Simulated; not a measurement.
# Te2Rb4O6, a composed functional: a self-consistent calculation at fixed positions

Program: an electronic-structure code (development build), plane waves with its own PAW datasets. The cell matches entry 7222622 of the Crystallography Open Database, at 0.963 times its volume per atom.

## Input

Lengths are in Å, energies in eV and positions fractional. Keys for the starting density, mixing and convergence are left out.

```yaml
crystal:
  lattice:
    - [5.54959776, 3.19941223, 0.0]
    - [5.54959776, -3.19941223, 0.0]
    - [0.0, 0.0, -7.39617211]
  atoms:
    - { symbol: Te, position: [0.34, 0.34, 0.648] }
    - { symbol: Te, position: [0.66, 0.66, 0.352] }
    - { symbol: Rb, position: [0.666, 0.666, 0.875] }
    - { symbol: Rb, position: [0.334, 0.334, 0.125] }
    - { symbol: O, position: [0.766, 0.766, 0.546] }
    - { symbol: O, position: [0.234, 0.234, 0.454] }
    - { symbol: Rb, position: [0.0, 0.0, 0.5] }
    - { symbol: Rb, position: [0.0, 0.0, 0.0] }
    - { symbol: O, position: [0.19, 0.62, 0.781] }
    - { symbol: O, position: [0.38, 0.81, 0.219] }
    - { symbol: O, position: [0.81, 0.38, 0.219] }
    - { symbol: O, position: [0.62, 0.19, 0.781] }
kpoints:
  mp_grid: { grid: [3, 3, 3], shift: [0.5, 0.5, 0.5] }
magnetization:
  spin_polarized: false
scf:
  occupations: { method: fermi_dirac }
  lower_state_search: "off"
hamiltonian:
  pseudopotentials: { kind: paw }
  xc: { exchange: b88, correlation: lyp }
basis:
  ecutwfc: 420
```

## Result

- Free energy: -30524.7359 eV per cell, -2543.7280 eV per atom (its zero depends on the PAW datasets)
- Energy extrapolated to zero smearing: -30524.6150 eV per cell
- Valence electrons: 104
- k-points at the start of the run: 10
- Spin: not polarised

Electrons near each atom are the smooth valence density's integral over a sphere (radii in Å: Te 1.40, Rb 1.40, O 0.95). The spheres may overlap, only waves up to 11 Å⁻¹ are summed, and the values aren't ionic charges.

| Atom | Electrons |
|---|---|
| Te 1 | 15.01 |
| Te 2 | 15.01 |
| Rb 3 | 7.47 |
| Rb 4 | 7.47 |
| O 5 | 5.68 |
| O 6 | 5.68 |
| Rb 7 | 7.51 |
| Rb 8 | 7.51 |
| O 9 | 5.71 |
| O 10 | 5.71 |
| O 11 | 5.71 |
| O 12 | 5.71 |

Long-wave Fourier components of the smooth valence density, as its integral over the cell times exp(-iG·r), in electrons:

| h k l | d, Å | Re | Im |
|---|---|---|---|
| 0 0 1 | 7.396 | -13.0 | 0.00 |
| 1 1 0 | 5.550 | -6.82 | 0.00 |
| 0 1 0 | 5.544 | -10.2 | 0.00 |
| 1 0 0 | 5.544 | -10.2 | 0.00 |
| 1 1 1 | 4.439 | -16.9 | 0.00 |
| 1 1 -1 | 4.439 | 44.0 | 0.00 |
| 0 1 1 | 4.436 | 9.66 | 0.00 |
| 0 1 -1 | 4.436 | -6.72 | 0.00 |
| 1 0 1 | 4.436 | 9.66 | 0.00 |
| 1 0 -1 | 4.436 | -6.72 | 0.00 |
| 0 0 2 | 3.698 | -5.89 | 0.00 |
| 1 2 0 | 3.203 | 35.4 | 0.00 |
| 2 1 0 | 3.203 | 35.4 | 0.00 |
| 1 -1 0 | 3.199 | 30.0 | 0.00 |

This state isn't known to be the ground state.
